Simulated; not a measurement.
# Ag2Dy2Sb4, PBE: a self-consistent calculation at fixed positions

Program: an electronic-structure code (development build), plane waves with its own PAW datasets. The cell is a known structure type with other elements put in, then strained and with its atoms displaced. It was generated, and needn't be a real material.

## Input

Lengths are in Å, energies in eV and positions fractional. Keys for the starting density, mixing and convergence are left out.

```yaml
crystal:
  lattice:
    - [4.294526, -0.049118, -0.013758]
    - [-0.049118, 4.183039, 0.014975]
    - [-0.034047, 0.037059, 10.499461]
  atoms:
    - { symbol: Ag, position: [0.772683, 0.261107, 0.992004] }
    - { symbol: Ag, position: [0.256244, 0.821211, 0.007532] }
    - { symbol: Dy, position: [0.23501, 0.232863, 0.774634] }
    - { symbol: Dy, position: [0.720907, 0.766848, 0.228071] }
    - { symbol: Sb, position: [0.29636, 0.290003, 0.320126] }
    - { symbol: Sb, position: [0.712291, 0.708426, 0.70019] }
    - { symbol: Sb, position: [0.726525, 0.250308, 0.495115] }
    - { symbol: Sb, position: [0.278509, 0.736106, 0.511556] }
kpoints:
  mp_grid: { grid: [4, 4, 2], shift: [0.5, 0.0, 0.0] }
magnetization:
  spin_polarized: false
scf:
  occupations: { method: fermi_dirac }
  lower_state_search: "off"
hamiltonian:
  pseudopotentials: { kind: paw }
  xc: pbe
basis:
  ecutwfc: 420
```

## Result

- Free energy: -62321.2527 eV per cell, -7790.1566 eV per atom (its zero depends on the PAW datasets)
- Energy extrapolated to zero smearing: -62320.4660 eV per cell
- Valence electrons: 138
- k-points at the start of the run: 16
- Spin: not polarised

Electrons near each atom are the smooth valence density's integral over a sphere (radii in Å: Ag 1.40, Dy 1.40, Sb 1.40). The spheres may overlap, only waves up to 11 Å⁻¹ are summed, and the values aren't ionic charges.

| Atom | Electrons |
|---|---|
| Ag 1 | 18.01 |
| Ag 2 | 18.02 |
| Dy 3 | 17.96 |
| Dy 4 | 17.95 |
| Sb 5 | 13.42 |
| Sb 6 | 13.34 |
| Sb 7 | 13.35 |
| Sb 8 | 13.33 |

Long-wave Fourier components of the smooth valence density, as its integral over the cell times exp(-iG·r), in electrons:

| h k l | d, Å | Re | Im |
|---|---|---|---|
| 0 0 1 | 10.499 | 3.33 | 1.28 |
| 0 0 2 | 5.250 | 7.23 | 1.91 |
| 1 0 0 | 4.294 | -9.38 | -0.12 |
| 0 1 0 | 4.182 | 2.14 | -1.55 |
| 1 0 -1 | 3.983 | -2.52 | -3.87 |
| 1 0 1 | 3.965 | 16.4 | 5.23 |
| 0 1 1 | 3.895 | 18.9 | -0.99 |
| 0 1 -1 | 3.876 | -1.44 | 0.25 |
| 0 0 3 | 3.500 | 13.9 | -1.81 |
| 1 0 -2 | 3.334 | -12.6 | -2.32 |
| 1 0 2 | 3.313 | 18.8 | -1.05 |
| 0 1 2 | 3.282 | 29.5 | -3.97 |
| 0 1 -2 | 3.260 | -19.6 | -2.25 |
| 1 -1 0 | 3.031 | 1.12 | -0.19 |

This state isn't known to be the ground state.
